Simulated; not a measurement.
# Sn2Ru2N, PBEsol with spin-orbit coupling: a self-consistent calculation at fixed positions

Program: an electronic-structure code (development build), plane waves with its own PAW datasets. The cell is a known structure type with other elements put in, at an estimated volume. It was generated, and needn't be a real material.

## Input

Lengths are in Å, energies in eV and positions fractional. Keys for the starting density, mixing and convergence are left out.

```yaml
crystal:
  lattice:
    - [0.0, 4.07304, 0.0]
    - [4.07304, 0.0, 0.0]
    - [2.03652, 2.03652, -4.783342]
  atoms:
    - { symbol: Sn, position: [0.3664, 0.3664, 0.2672] }
    - { symbol: Sn, position: [0.6336, 0.6336, 0.7328] }
    - { symbol: Ru, position: [0.75, 0.25, 0.5], spin: 2, spin_axis: [0.0, 1.0, 0.0] }
    - { symbol: Ru, position: [0.25, 0.75, 0.5], spin: 2, spin_axis: [0.0, 1.0, 0.0] }
    - { symbol: "N", position: [0.0, 0.0, 0.0] }
kpoints:
  mp_grid: { grid: [5, 5, 4], shift: [0.0, 0.0, 0.5] }
magnetization:
  noncollinear: true
  spin_orbit: true
scf:
  occupations: { method: gaussian, width: 0.0372 }
hamiltonian:
  pseudopotentials: { kind: paw_fr }
  xc: pbesol
basis:
  ecutwfc: 420
```

## Result

- Free energy: -23906.9073 eV per cell, -4781.3815 eV per atom (its zero depends on the PAW datasets)
- Energy extrapolated to zero smearing: -23906.9059 eV per cell
- Valence electrons: 65
- k-points at the start of the run: 50
- Spin: spinor wavefunctions
- Total spin moment of the cell: about (0.1, 0.2, 1.9) μB

Electrons near each atom are the smooth valence density's integral over a sphere (radii in Å: Sn 1.40, Ru 1.40, N 1.02). The spheres may overlap, only waves up to 11 Å⁻¹ are summed, and the values aren't ionic charges. The spin moments are the program's own, under a smooth weight round each atom that overlaps its neighbours', so an atom can show some of a neighbour's spin and they needn't add up to the total.

| Atom | Electrons | Spin moment (x, y, z), μB |
|---|---|---|
| Sn 1 | 13.31 | 0.00, 0.00, 0.03 |
| Sn 2 | 13.31 | 0.00, 0.00, 0.03 |
| Ru 3 | 15.92 | 0.01, 0.01, 0.17 |
| Ru 4 | 15.92 | 0.01, 0.01, 0.17 |
| N 5 | 4.16 | 0.12, 0.13, 1.28 |

Long-wave Fourier components of the smooth valence density, as its integral over the cell times exp(-iG·r), in electrons:

| h k l | d, Å | Re | Im |
|---|---|---|---|
| 0 0 1 | 4.783 | -24.2 | 0.00 |
| 0 1 0 | 3.748 | -9.03 | 0.00 |
| 0 1 1 | 3.748 | -9.03 | 0.00 |
| 1 0 0 | 3.748 | -9.03 | 0.00 |
| 1 0 1 | 3.748 | -9.03 | 0.00 |
| 1 1 1 | 2.880 | 0.14 | 0.00 |
| 1 -1 0 | 2.880 | 0.14 | 0.00 |
| 0 1 2 | 2.511 | 13.9 | 0.00 |
| 0 1 -1 | 2.511 | 13.9 | 0.00 |
| 1 0 2 | 2.511 | 13.9 | 0.00 |
| 1 0 -1 | 2.511 | 13.9 | 0.00 |
| 1 1 0 | 2.467 | 16.9 | 0.00 |
| 1 1 2 | 2.467 | 16.9 | 0.00 |
| 1 -1 1 | 2.467 | 16.9 | 0.00 |

This state isn't known to be the ground state.
